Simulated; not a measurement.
# BI2, PBE: a self-consistent calculation at fixed positions

Program: an electronic-structure code (development build), plane waves with its own PAW datasets. The system is an isolated atom, molecule or cluster in a periodic box.

## Input

Lengths are in Å, energies in eV and positions fractional. Keys for the starting density, mixing and convergence are left out.

```yaml
crystal:
  lattice:
    - [13.374485, 0.0, 0.0]
    - [0.0, 13.374485, 0.0]
    - [0.0, 0.0, 13.374485]
  atoms:
    - { symbol: B, position: [0.5, 0.5, 0.5] }
    - { symbol: I, position: [0.625958932, 0.5, 0.587381555] }
    - { symbol: I, position: [0.374041068, 0.5, 0.587381555] }
kpoints:
  mp_grid: { grid: [1, 1, 1], shift: [0.0, 0.0, 0.0] }
magnetization:
  spin_polarized: true
scf:
  occupations: { method: fermi_dirac }
hamiltonian:
  pseudopotentials: { kind: paw }
  xc: pbe
basis:
  ecutwfc: 420
```

## Result

- Free energy: -15179.2778 eV per cell, -5059.7593 eV per atom (its zero depends on the PAW datasets)
- Energy extrapolated to zero smearing: -15179.2777 eV per cell
- Valence electrons: 37
- k-points at the start of the run: 1
- Spin: collinear
- Total spin moment of the cell: about 1.0 μB

Electrons near each atom are the smooth valence density's integral over a sphere (radii in Å: B 1.15, I 1.40). The spheres may overlap, only waves up to 11 Å⁻¹ are summed, and the values aren't ionic charges. The spin moments are the program's own, from other spheres that don't overlap.

| Atom | Electrons | Spin moment, μB |
|---|---|---|
| B 1 | 2.69 | 0.37 |
| I 2 | 15.20 | 0.03 |
| I 3 | 15.20 | 0.03 |

Long-wave Fourier components of the smooth valence density, as its integral over the cell times exp(-iG·r), in electrons:

| h k l | d, Å | Re | Im |
|---|---|---|---|
| 0 0 1 | 13.374 | -31.0 | 17.1 |
| 0 1 0 | 13.374 | -35.8 | 0.00 |
| 1 0 0 | 13.374 | -26.0 | 0.00 |
| 0 1 1 | 9.457 | 30.0 | -16.6 |
| 0 1 -1 | 9.457 | 30.0 | 16.6 |
| 1 0 1 | 9.457 | 21.9 | -11.7 |
| 1 0 -1 | 9.457 | 21.9 | 11.7 |
| 1 1 0 | 9.457 | 25.2 | 0.00 |
| 1 -1 0 | 9.457 | 25.2 | 0.00 |
| 1 1 1 | 7.722 | -21.2 | 11.4 |
| 1 1 -1 | 7.722 | -21.2 | -11.4 |
| 1 -1 1 | 7.722 | -21.2 | 11.4 |
| 1 -1 -1 | 7.722 | -21.2 | -11.4 |
| 0 0 2 | 6.687 | 16.2 | -26.7 |

This state isn't known to be the ground state.
